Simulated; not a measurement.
# ZnF6Sn, PBE: a self-consistent calculation at fixed positions

Program: an electronic-structure code (development build), plane waves with its own PAW datasets. The cell is a slab in vacuum. It was generated, and needn't be a real material.

## Input

Lengths are in Å, energies in eV and positions fractional. Keys for the starting density, mixing and convergence are left out.

```yaml
crystal:
  lattice:
    - [5.5224, 0.0, 0.0]
    - [2.450988, -4.589156, 0.0]
    - [0.0, 0.0, 13.530123]
  atoms:
    - { symbol: Zn, position: [0.316967, 0.285316, 0.191664] }
    - { symbol: F, position: [0.073681, 0.828716, 0.162725] }
    - { symbol: F, position: [0.210777, 0.152372, 0.043426] }
    - { symbol: F, position: [0.982612, 0.285372, 0.289369] }
    - { symbol: F, position: [0.535927, 0.787919, 0.216324] }
    - { symbol: F, position: [0.726435, 0.789858, 0.028969] }
    - { symbol: F, position: [0.656845, 0.308273, 0.087127] }
    - { symbol: Sn, position: [0.989768, 0.956005, 0.036687] }
kpoints:
  mp_grid: { grid: [4, 4, 1], shift: [0.0, 0.0, 0.0] }
magnetization:
  spin_polarized: false
scf:
  occupations: { method: fermi_dirac }
  lower_state_search: "off"
hamiltonian:
  pseudopotentials: { kind: paw }
  xc: pbe
basis:
  ecutwfc: 420
```

## Result

- Free energy: -14188.2944 eV per cell, -1773.5368 eV per atom (its zero depends on the PAW datasets)
- Energy extrapolated to zero smearing: -14188.1948 eV per cell
- Valence electrons: 68
- k-points at the start of the run: 10
- Spin: not polarised

Electrons near each atom are the smooth valence density's integral over a sphere (radii in Å: Zn 1.40, F 0.96, Sn 1.40). The spheres may overlap, only waves up to 11 Å⁻¹ are summed, and the values aren't ionic charges.

| Atom | Electrons |
|---|---|
| Zn 1 | 10.50 |
| F 2 | 6.76 |
| F 3 | 6.69 |
| F 4 | 6.48 |
| F 5 | 6.49 |
| F 6 | 6.62 |
| F 7 | 6.67 |
| Sn 8 | 12.84 |

Long-wave Fourier components of the smooth valence density, as the integral over the cell of the density times exp(-iG·r), in electrons:

| h k l | d, Å | Re | Im |
|---|---|---|---|
| 0 0 1 | 13.530 | 39.8 | -40.3 |
| 0 0 2 | 6.765 | 2.69 | -29.9 |
| 1 0 0 | 4.871 | 9.50 | -3.41 |
| 1 1 0 | 4.589 | -0.87 | -2.04 |
| 0 1 0 | 4.589 | 14.0 | -5.99 |
| 1 0 1 | 4.583 | 0.04 | -1.06 |
| 1 0 -1 | 4.583 | 12.4 | 3.05 |
| 0 0 3 | 4.510 | 2.86 | -7.16 |
| 1 1 1 | 4.346 | 0.86 | 7.92 |
| 1 1 -1 | 4.346 | 6.76 | 1.70 |
| 0 1 1 | 4.346 | 7.39 | -2.02 |
| 0 1 -1 | 4.346 | 20.6 | 4.11 |
| 1 0 2 | 3.953 | 3.91 | 10.5 |
| 1 0 -2 | 3.953 | 11.8 | 7.92 |

This state isn't known to be the ground state.
